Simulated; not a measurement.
# P4Si2Mg2Zn, r2SCAN: a self-consistent calculation at fixed positions

Program: an electronic-structure code (development build), plane waves with its own PAW datasets. The cell is a crystal's, with a point defect. It was generated, and needn't be a real material.

## Input

Lengths are in Å, energies in eV and positions fractional. Keys for the starting density, mixing and convergence are left out.

```yaml
crystal:
  lattice:
    - [0.004365, 6.080719, -0.185098]
    - [5.735291, 0.004365, 0.060443]
    - [2.816561, 3.205664, -5.062808]
  atoms:
    - { symbol: P, position: [0.704663, 0.130021, 0.234893] }
    - { symbol: P, position: [0.877864, 0.928206, 0.740702] }
    - { symbol: P, position: [0.09351, 0.620305, 0.265499] }
    - { symbol: P, position: [0.386225, 0.319246, 0.734848] }
    - { symbol: Si, position: [0.024708, 0.014023, 0.990421] }
    - { symbol: Si, position: [0.702458, 0.252752, 0.552992] }
    - { symbol: Mg, position: [0.227447, 0.712838, 0.509443] }
    - { symbol: Mg, position: [0.488925, 0.464031, 0.049824] }
    - { symbol: Zn, position: [0.217584, 0.30433, 0.486897] }
kpoints:
  mp_grid: { grid: [4, 4, 4], shift: [0.5, 0.5, 0.0] }
magnetization:
  spin_polarized: false
scf:
  occupations: { method: fermi_dirac, width: 0.0468 }
  lower_state_search: "off"
hamiltonian:
  pseudopotentials: { kind: paw }
  xc: r2scan
basis:
  ecutwfc: 500
```

## Result

- Free energy: -11490.7425 eV per cell, -1276.7492 eV per atom (its zero depends on the PAW datasets)
- Energy extrapolated to zero smearing: -11490.7326 eV per cell
- Valence electrons: 60
- k-points at the start of the run: 32
- Spin: not polarised

Electrons near each atom are the smooth valence density's integral over a sphere (radii in Å: P 1.39, Si 1.40, Mg 1.40, Zn 1.40). The spheres may overlap, only waves up to 11 Å⁻¹ are summed, and the values aren't ionic charges.

| Atom | Electrons |
|---|---|
| P 1 | 4.66 |
| P 2 | 4.68 |
| P 3 | 4.82 |
| P 4 | 5.34 |
| Si 5 | 3.79 |
| Si 6 | 3.98 |
| Mg 7 | 9.08 |
| Mg 8 | 9.14 |
| Zn 9 | 11.99 |

Long-wave Fourier components of the smooth valence density, as its integral over the cell times exp(-iG·r), in electrons:

| h k l | d, Å | Re | Im |
|---|---|---|---|
| 1 0 1 | 5.339 | -8.47 | 16.4 |
| 1 0 0 | 5.048 | -1.64 | -15.6 |
| 0 1 0 | 5.019 | -9.74 | -7.90 |
| 0 0 1 | 4.992 | -11.1 | -2.18 |
| 0 1 1 | 4.928 | 0.86 | 6.19 |
| 1 1 1 | 4.174 | 10.2 | -4.63 |
| 1 -1 0 | 4.164 | 8.29 | 4.38 |
| 1 -1 1 | 3.294 | 9.78 | -1.32 |
| 1 1 2 | 3.247 | 7.42 | -9.65 |
| 1 1 0 | 3.159 | 8.01 | 13.8 |
| 1 -1 -1 | 3.109 | 7.40 | -9.53 |
| 2 0 1 | 3.036 | 16.6 | 5.50 |
| 1 0 2 | 2.999 | -1.70 | -10.4 |
| 0 1 -1 | 2.905 | -0.47 | -3.10 |

This state isn't known to be the ground state.
